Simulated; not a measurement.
# Sc6Sn2B2, PBE: a self-consistent calculation at fixed positions

Program: an electronic-structure code (development build), plane waves with its own PAW datasets. The cell is strained, with displaced atoms. It was generated, and needn't be a real material.

## Input

Lengths are in Å, energies in eV and positions fractional. Keys for the starting density, mixing and convergence are left out.

```yaml
crystal:
  lattice:
    - [4.2469, -0.067951, -4.256741]
    - [0.019208, 4.429869, 0.08716]
    - [4.54791, 0.106368, 4.557751]
  atoms:
    - { symbol: Sc, position: [0.270441, 0.483627, 0.748827] }
    - { symbol: Sc, position: [0.760914, 0.51874, 0.24191] }
    - { symbol: Sc, position: [0.014575, 0.0005, 0.488346] }
    - { symbol: Sc, position: [0.4823, 0.99776, 0.002239] }
    - { symbol: Sc, position: [0.245534, 0.487988, 0.24577] }
    - { symbol: Sc, position: [0.749545, 0.503533, 0.765734] }
    - { symbol: Sn, position: [0.010322, 0.014733, 0.997425] }
    - { symbol: Sn, position: [0.478614, 0.014286, 0.487502] }
    - { symbol: B, position: [0.001483, 0.499052, 0.521108] }
    - { symbol: B, position: [0.496125, 0.485034, 0.998901] }
kpoints:
  mp_grid: { grid: [3, 4, 3], shift: [0.5, 0.0, 0.0] }
magnetization:
  spin_polarized: false
scf:
  occupations: { method: fermi_dirac }
  lower_state_search: "off"
hamiltonian:
  pseudopotentials: { kind: paw }
  xc: pbe
basis:
  ecutwfc: 420
```

## Result

- Free energy: -25178.7750 eV per cell, -2517.8775 eV per atom (its zero depends on the PAW datasets)
- Energy extrapolated to zero smearing: -25178.7193 eV per cell
- Valence electrons: 100
- k-points at the start of the run: 19
- Spin: not polarised

Electrons near each atom are the smooth valence density's integral over a sphere (radii in Å: Sc 1.40, Sn 1.40, B 1.15). The spheres may overlap, only waves up to 11 Å⁻¹ are summed, and the values aren't ionic charges.

| Atom | Electrons |
|---|---|
| Sc 1 | 9.99 |
| Sc 2 | 9.81 |
| Sc 3 | 9.88 |
| Sc 4 | 9.91 |
| Sc 5 | 9.91 |
| Sc 6 | 9.89 |
| Sn 7 | 12.50 |
| Sn 8 | 12.47 |
| B 9 | 3.13 |
| B 10 | 3.29 |

Long-wave Fourier components of the smooth valence density, as its integral over the cell times exp(-iG·r), in electrons:

| h k l | d, Å | Re | Im |
|---|---|---|---|
| 0 0 1 | 6.436 | 1.70 | -1.25 |
| 1 0 0 | 6.012 | -0.23 | -4.35 |
| 0 1 0 | 4.427 | 0.17 | -2.44 |
| 1 0 -1 | 4.397 | 0.36 | 2.69 |
| 1 0 1 | 4.390 | -0.07 | 0.55 |
| 0 1 1 | 3.706 | -0.37 | -1.59 |
| 1 -1 0 | 3.603 | 2.84 | -3.49 |
| 0 1 -1 | 3.592 | -2.05 | 1.48 |
| 1 1 0 | 3.528 | -2.13 | -3.11 |
| 0 0 2 | 3.218 | 7.51 | 2.22 |
| 1 -1 -1 | 3.183 | 7.35 | -0.17 |
| 1 1 1 | 3.128 | 7.12 | 0.34 |
| 1 -1 1 | 3.107 | 7.02 | 2.28 |
| 1 1 -1 | 3.061 | 6.94 | -3.87 |

This state isn't known to be the ground state.
